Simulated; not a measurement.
# Nd6Hg2, PBE: a self-consistent calculation at fixed positions

Program: an electronic-structure code (development build), plane waves with its own PAW datasets. The cell is a known structure type with other elements put in, at an estimated volume. It was generated, and needn't be a real material.

## Input

Lengths are in Å, energies in eV and positions fractional. Keys for the starting density, mixing and convergence are left out.

```yaml
crystal:
  lattice:
    - [4.09478109, 4.09478109, 8.18956218]
    - [-4.09478109, 4.09478109, 0.0]
    - [4.09478109, 4.09478109, 0.0]
  atoms:
    - { symbol: Nd, position: [0.25, 0.0, 0.25] }
    - { symbol: Nd, position: [0.75, 0.5, 0.25] }
    - { symbol: Nd, position: [0.25, 0.5, 0.75] }
    - { symbol: Nd, position: [0.75, 0.0, 0.75] }
    - { symbol: Hg, position: [0.0, 0.0, 0.0] }
    - { symbol: Hg, position: [0.5, 0.5, 0.0] }
    - { symbol: Nd, position: [0.0, 0.5, 0.5] }
    - { symbol: Nd, position: [0.5, 0.0, 0.5] }
kpoints:
  mp_grid: { grid: [3, 3, 4], shift: [0.0, 0.5, 0.5] }
magnetization:
  spin_polarized: true
scf:
  occupations: { method: fermi_dirac }
hamiltonian:
  pseudopotentials: { kind: paw }
  xc: pbe
basis:
  ecutwfc: 420
```

## Result

- Free energy: -71613.8450 eV per cell, -8951.7306 eV per atom (its zero depends on the PAW datasets)
- Energy extrapolated to zero smearing: -71613.3782 eV per cell
- Valence electrons: 124
- k-points at the start of the run: 18 (the crystal's symmetry wasn't imposed)
- Spin: collinear
- Total spin moment of the cell: about 25.7 μB

Electrons near each atom are the smooth valence density's integral over a sphere (radii in Å: Nd 1.40, Hg 1.40). The spheres may overlap, only waves up to 11 Å⁻¹ are summed, and the values aren't ionic charges. The spin moments are the program's own, from other spheres that don't overlap.

| Atom | Electrons | Spin moment, μB |
|---|---|---|
| Nd 1 | 11.55 | 3.80 |
| Nd 2 | 11.55 | 3.80 |
| Nd 3 | 11.55 | 3.80 |
| Nd 4 | 11.55 | 3.80 |
| Hg 5 | 18.53 | 0.00 |
| Hg 6 | 18.53 | 0.00 |
| Nd 7 | 11.64 | 4.01 |
| Nd 8 | 11.64 | 4.01 |

Long-wave Fourier components of the smooth valence density, as its integral over the cell times exp(-iG·r), in electrons:

| h k l | d, Å | Re | Im |
|---|---|---|---|
| 0 0 1 | 4.728 | 13.0 | 0.00 |
| 1 1 0 | 4.728 | 13.0 | 0.00 |
| 1 -1 0 | 4.728 | 13.0 | 0.00 |
| 2 0 1 | 4.728 | 13.0 | 0.00 |
| 1 1 1 | 4.095 | 12.9 | 0.00 |
| 1 -1 1 | 4.095 | 12.9 | 0.00 |
| 2 0 0 | 4.095 | 12.9 | 0.00 |
| 0 2 0 | 2.895 | 62.0 | 0.00 |
| 1 1 -1 | 2.895 | 62.0 | 0.00 |
| 1 -1 -1 | 2.895 | 62.0 | 0.00 |
| 2 0 2 | 2.895 | 61.9 | 0.00 |
| 3 1 1 | 2.895 | 62.0 | 0.00 |
| 3 -1 1 | 2.895 | 62.0 | 0.00 |
| 0 2 1 | 2.469 | 10.4 | 0.00 |

This state isn't known to be the ground state. An open f shell has many self-consistent states, and a run often ends in a higher one.
